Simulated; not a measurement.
# Bi4S3, a composed functional: a self-consistent calculation at fixed positions

Program: an electronic-structure code (development build), plane waves with its own PAW datasets. The cell is strained, with displaced atoms. It was generated, and needn't be a real material.

## Input

Lengths are in Å, energies in eV and positions fractional. Keys for the starting density, mixing and convergence are left out.

```yaml
crystal:
  lattice:
    - [2.061161, 3.543513, 0.005283]
    - [-2.070293, 3.548786, -0.036911]
    - [0.135862, -2.42158, 13.068281]
  atoms:
    - { symbol: Bi, position: [0.120699, 0.164007, 0.409472] }
    - { symbol: Bi, position: [0.889681, 0.866174, 0.588093] }
    - { symbol: Bi, position: [0.291981, 0.290293, 0.880768] }
    - { symbol: Bi, position: [0.702649, 0.671174, 0.138693] }
    - { symbol: S, position: [0.004482, 0.085648, 0.000129] }
    - { symbol: S, position: [0.428595, 0.427941, 0.270873] }
    - { symbol: S, position: [0.615242, 0.552705, 0.731722] }
kpoints:
  mp_grid: { grid: [5, 5, 2], shift: [0.0, 0.0, 0.0] }
magnetization:
  spin_polarized: false
scf:
  occupations: { method: fermi_dirac, width: 0.0166 }
  lower_state_search: "off"
hamiltonian:
  pseudopotentials: { kind: paw }
  xc:
    exchange: { pbe: { weight: 1.0, kappa: 0.631, mu: 0.1074 } }
    correlation: lda
basis:
  ecutwfc: 420
```

## Result

- Free energy: -51851.6120 eV per cell, -7407.3731 eV per atom (its zero depends on the PAW datasets)
- Energy extrapolated to zero smearing: -51851.6102 eV per cell
- Valence electrons: 78
- k-points at the start of the run: 26
- Spin: not polarised

Electrons near each atom are the smooth valence density's integral over a sphere (radii in Å: Bi 1.40, S 1.32). The spheres may overlap, only waves up to 11 Å⁻¹ are summed, and the values aren't ionic charges.

| Atom | Electrons |
|---|---|
| Bi 1 | 12.74 |
| Bi 2 | 12.70 |
| Bi 3 | 12.69 |
| Bi 4 | 12.71 |
| S 5 | 5.35 |
| S 6 | 5.20 |
| S 7 | 5.14 |

Long-wave Fourier components of the smooth valence density, as its integral over the cell times exp(-iG·r), in electrons:

| h k l | d, Å | Re | Im |
|---|---|---|---|
| 0 0 1 | 13.055 | -0.30 | -1.37 |
| 0 0 2 | 6.528 | 5.06 | 0.48 |
| 0 0 3 | 4.352 | -6.53 | 2.83 |
| 1 0 0 | 3.555 | 6.53 | 0.13 |
| 0 1 0 | 3.551 | 0.94 | -3.92 |
| 1 1 -1 | 3.534 | 6.03 | -3.24 |
| 0 1 -1 | 3.529 | -11.9 | -4.35 |
| 1 0 -1 | 3.500 | -13.6 | -1.66 |
| 1 1 0 | 3.484 | -9.47 | -3.78 |
| 1 0 1 | 3.365 | -8.17 | 0.35 |
| 1 1 -2 | 3.344 | -4.79 | 3.65 |
| 0 1 1 | 3.333 | -7.85 | 0.17 |
| 0 1 -2 | 3.278 | -15.7 | -4.06 |
| 0 0 4 | 3.264 | -18.8 | 3.62 |

This state isn't known to be the ground state.
